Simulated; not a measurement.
# O6Sr2MoMn, PBE: a self-consistent calculation at fixed positions

Program: an electronic-structure code (development build), plane waves with its own PAW datasets. The cell is a known structure type with other elements put in, at an estimated volume. It was generated, and needn't be a real material.

## Input

Lengths are in Å, energies in eV and positions fractional. Keys for the starting density, mixing and convergence are left out.

```yaml
crystal:
  lattice:
    - [0.0, 4.02534, 4.02534]
    - [4.02534, 0.0, 4.02534]
    - [4.02534, 4.02534, 0.0]
  atoms:
    - { symbol: O, position: [0.736, 0.264, 0.264] }
    - { symbol: O, position: [0.264, 0.736, 0.264] }
    - { symbol: O, position: [0.264, 0.736, 0.736] }
    - { symbol: O, position: [0.736, 0.264, 0.736] }
    - { symbol: O, position: [0.264, 0.264, 0.736] }
    - { symbol: O, position: [0.736, 0.736, 0.264] }
    - { symbol: Sr, position: [0.25, 0.25, 0.25] }
    - { symbol: Sr, position: [0.75, 0.75, 0.75] }
    - { symbol: Mo, position: [0.5, 0.5, 0.5] }
    - { symbol: Mn, position: [0.0, 0.0, 0.0] }
kpoints:
  mp_grid: { grid: [4, 4, 4], shift: [0.0, 0.0, 0.0] }
magnetization:
  spin_polarized: true
  magnetic_field: -15.05
scf:
  occupations: { method: fermi_dirac }
hamiltonian:
  pseudopotentials: { kind: paw }
  xc: pbe
basis:
  ecutwfc: 420
```

## Result

- Free energy: -19356.4214 eV per cell, -1935.6421 eV per atom (its zero depends on the PAW datasets)
- Energy extrapolated to zero smearing: -19356.3869 eV per cell
- Valence electrons: 85
- k-points at the start of the run: 8
- Spin: collinear
- Total spin moment of the cell: about -4.5 μB

Electrons near each atom are the smooth valence density's integral over a sphere (radii in Å: O 0.95, Sr 1.40, Mo 1.40, Mn 1.40). The spheres may overlap, only waves up to 11 Å⁻¹ are summed, and the values aren't ionic charges. The spin moments are the program's own, from other spheres that don't overlap.

| Atom | Electrons | Spin moment, μB |
|---|---|---|
| O 1 | 5.73 | -0.04 |
| O 2 | 5.73 | -0.04 |
| O 3 | 5.73 | -0.04 |
| O 4 | 5.73 | -0.04 |
| O 5 | 5.73 | -0.04 |
| O 6 | 5.73 | -0.04 |
| Sr 7 | 7.99 | 0.00 |
| Sr 8 | 7.99 | 0.00 |
| Mo 9 | 14.01 | 0.02 |
| Mn 10 | 14.37 | -3.80 |

Long-wave Fourier components of the smooth valence density, as the integral over the cell of the density times exp(-iG·r), in electrons:

| h k l | d, Å | Re | Im |
|---|---|---|---|
| 0 0 1 | 4.648 | -0.74 | 0.00 |
| 0 1 0 | 4.648 | -0.74 | 0.00 |
| 1 0 0 | 4.648 | -0.74 | 0.00 |
| 1 1 1 | 4.648 | -0.74 | 0.00 |
| 0 1 1 | 4.025 | 19.6 | 0.00 |
| 1 0 1 | 4.025 | 19.6 | 0.00 |
| 1 1 0 | 4.025 | 19.6 | 0.00 |
| 0 1 -1 | 2.846 | 17.3 | 0.00 |
| 1 0 -1 | 2.846 | 17.3 | 0.00 |
| 1 1 2 | 2.846 | 17.3 | 0.00 |
| 1 2 1 | 2.846 | 17.3 | 0.00 |
| 1 -1 0 | 2.846 | 17.3 | 0.00 |
| 2 1 1 | 2.846 | 17.3 | 0.00 |
| 0 1 2 | 2.427 | 3.78 | 0.00 |

This state isn't known to be the ground state.
